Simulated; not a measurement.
# Pb2Nb6, r2SCAN: a self-consistent calculation at fixed positions

Program: an electronic-structure code (development build), plane waves with its own PAW datasets. The cell matches entry 1538631 of the Crystallography Open Database, at 1.000 times its volume per atom.

## Input

Lengths are in Å, energies in eV and positions fractional. Keys for the starting density, mixing and convergence are left out.

```yaml
crystal:
  lattice:
    - [5.33227659, 0.0, 0.0]
    - [0.0, 5.33227659, 0.0]
    - [0.0, 0.0, 5.33227659]
  atoms:
    - { symbol: Pb, position: [0.0, 0.0, 0.0] }
    - { symbol: Pb, position: [0.5, 0.5, 0.5] }
    - { symbol: Nb, position: [0.25, 0.0, 0.5] }
    - { symbol: Nb, position: [0.5, 0.75, 0.0] }
    - { symbol: Nb, position: [0.75, 0.0, 0.5] }
    - { symbol: Nb, position: [0.5, 0.25, 0.0] }
    - { symbol: Nb, position: [0.0, 0.5, 0.75] }
    - { symbol: Nb, position: [0.0, 0.5, 0.25] }
kpoints:
  mp_grid: { grid: [4, 4, 4], shift: [0.5, 0.5, 0.5] }
magnetization:
  spin_polarized: false
scf:
  occupations: { method: fermi_dirac, width: 0.09 }
  lower_state_search: "off"
hamiltonian:
  pseudopotentials: { kind: paw }
  xc: r2scan
basis:
  ecutwfc: 500
```

## Result

- Free energy: -51223.4292 eV per cell, -6402.9286 eV per atom (its zero depends on the PAW datasets)
- Energy extrapolated to zero smearing: -51223.2973 eV per cell
- Valence electrons: 106
- k-points at the start of the run: 4
- Spin: not polarised

Electrons near each atom are the smooth valence density's integral over a sphere (radii in Å: Pb 1.40, Nb 1.40). The spheres may overlap, only waves up to 11 Å⁻¹ are summed, and the values aren't ionic charges.

| Atom | Electrons |
|---|---|
| Pb 1 | 12.43 |
| Pb 2 | 12.43 |
| Nb 3 | 11.40 |
| Nb 4 | 11.40 |
| Nb 5 | 11.40 |
| Nb 6 | 11.40 |
| Nb 7 | 11.40 |
| Nb 8 | 11.40 |

Long-wave Fourier components of the smooth valence density, as its integral over the cell times exp(-iG·r), in electrons:

| h k l | d, Å | Re | Im |
|---|---|---|---|
| 0 1 1 | 3.771 | 1.47 | 0.00 |
| 0 1 -1 | 3.771 | 1.47 | 0.00 |
| 1 0 1 | 3.771 | 1.47 | 0.00 |
| 1 0 -1 | 3.771 | 1.47 | 0.00 |
| 1 1 0 | 3.771 | 1.47 | 0.00 |
| 1 -1 0 | 3.771 | 1.47 | 0.00 |
| 0 0 2 | 2.666 | 25.0 | 0.00 |
| 0 2 0 | 2.666 | 25.0 | 0.00 |
| 2 0 0 | 2.666 | 25.0 | 0.00 |
| 0 1 2 | 2.385 | 19.8 | 0.00 |
| 0 1 -2 | 2.385 | 19.8 | 0.00 |
| 0 2 1 | 2.385 | -19.8 | 0.00 |
| 0 2 -1 | 2.385 | -19.8 | 0.00 |
| 1 0 2 | 2.385 | -19.8 | 0.00 |

This state isn't known to be the ground state.
